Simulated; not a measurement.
# S8B4K2, r2SCAN: a self-consistent calculation at fixed positions

Program: an electronic-structure code (development build), plane waves with its own PAW datasets. The cell is a known structure type with other elements put in, at an estimated volume. It was generated, and needn't be a real material.

## Input

Lengths are in Å, energies in eV and positions fractional. Keys for the starting density, mixing and convergence are left out.

```yaml
crystal:
  lattice:
    - [6.611788, 0.0, 0.0]
    - [3.305894, -7.808754, 0.0]
    - [2.146073, 0.0, -5.602109]
  atoms:
    - { symbol: S, position: [0.27856, 0.02848, 0.75774] }
    - { symbol: S, position: [0.30704, 0.97152, 0.25774] }
    - { symbol: B, position: [0.8687, 0.7326, 0.6278] }
    - { symbol: B, position: [0.6013, 0.2674, 0.1278] }
    - { symbol: B, position: [0.4515, 0.0402, 0.9419] }
    - { symbol: B, position: [0.4917, 0.9598, 0.4419] }
    - { symbol: S, position: [0.42618, 0.27344, 0.9512] }
    - { symbol: S, position: [0.69962, 0.72656, 0.4512] }
    - { symbol: K, position: [0.89504, 0.3074, 0.53438] }
    - { symbol: K, position: [0.20244, 0.6926, 0.03438] }
    - { symbol: S, position: [0.6853, 0.09604, 0.3305] }
    - { symbol: S, position: [0.78134, 0.90396, 0.8305] }
    - { symbol: S, position: [0.14694, 0.5682, 0.5744] }
    - { symbol: S, position: [0.71514, 0.4318, 0.0744] }
kpoints:
  mp_grid: { grid: [3, 3, 3], shift: [0.0, 0.0, 0.5] }
magnetization:
  spin_polarized: false
scf:
  occupations: { method: fermi_dirac }
  lower_state_search: "off"
hamiltonian:
  pseudopotentials: { kind: paw }
  xc: r2scan
basis:
  ecutwfc: 500
```

## Result

- Free energy: -10966.5882 eV per cell, -783.3277 eV per atom (its zero depends on the PAW datasets)
- Energy extrapolated to zero smearing: -10966.4156 eV per cell
- Valence electrons: 78
- k-points at the start of the run: 10
- Spin: not polarised

Electrons near each atom are the smooth valence density's integral over a sphere (radii in Å: S 1.32, B 1.15, K 1.40). The spheres may overlap, only waves up to 11 Å⁻¹ are summed, and the values aren't ionic charges.

| Atom | Electrons |
|---|---|
| S 1 | 5.56 |
| S 2 | 5.56 |
| B 3 | 3.41 |
| B 4 | 3.41 |
| B 5 | 3.27 |
| B 6 | 3.27 |
| S 7 | 5.59 |
| S 8 | 5.59 |
| K 9 | 7.83 |
| K 10 | 7.83 |
| S 11 | 5.59 |
| S 12 | 5.59 |
| S 13 | 5.41 |
| S 14 | 5.41 |

Long-wave Fourier components of the smooth valence density, as its integral over the cell times exp(-iG·r), in electrons:

| h k l | d, Å | Re | Im |
|---|---|---|---|
| 0 1 0 | 7.809 | 6.73 | 0.00 |
| 1 0 0 | 5.742 | -4.21 | 2.93 |
| 1 1 0 | 5.742 | -4.21 | 2.93 |
| 1 0 1 | 4.908 | -6.80 | -2.95 |
| 1 1 1 | 4.908 | 6.80 | 2.95 |
| 0 1 1 | 4.552 | -1.61 | -0.37 |
| 0 1 -1 | 4.552 | 1.61 | -0.37 |
| 1 2 0 | 3.980 | -15.2 | -6.61 |
| 1 -1 0 | 3.980 | -15.2 | -6.61 |
| 0 2 0 | 3.904 | -2.28 | 0.00 |
| 1 2 1 | 3.668 | 0.07 | 4.77 |
| 1 -1 1 | 3.668 | -0.07 | -4.77 |
| 1 0 -1 | 3.474 | -9.56 | -13.4 |
| 1 1 -1 | 3.474 | 9.56 | 13.4 |

This state isn't known to be the ground state.
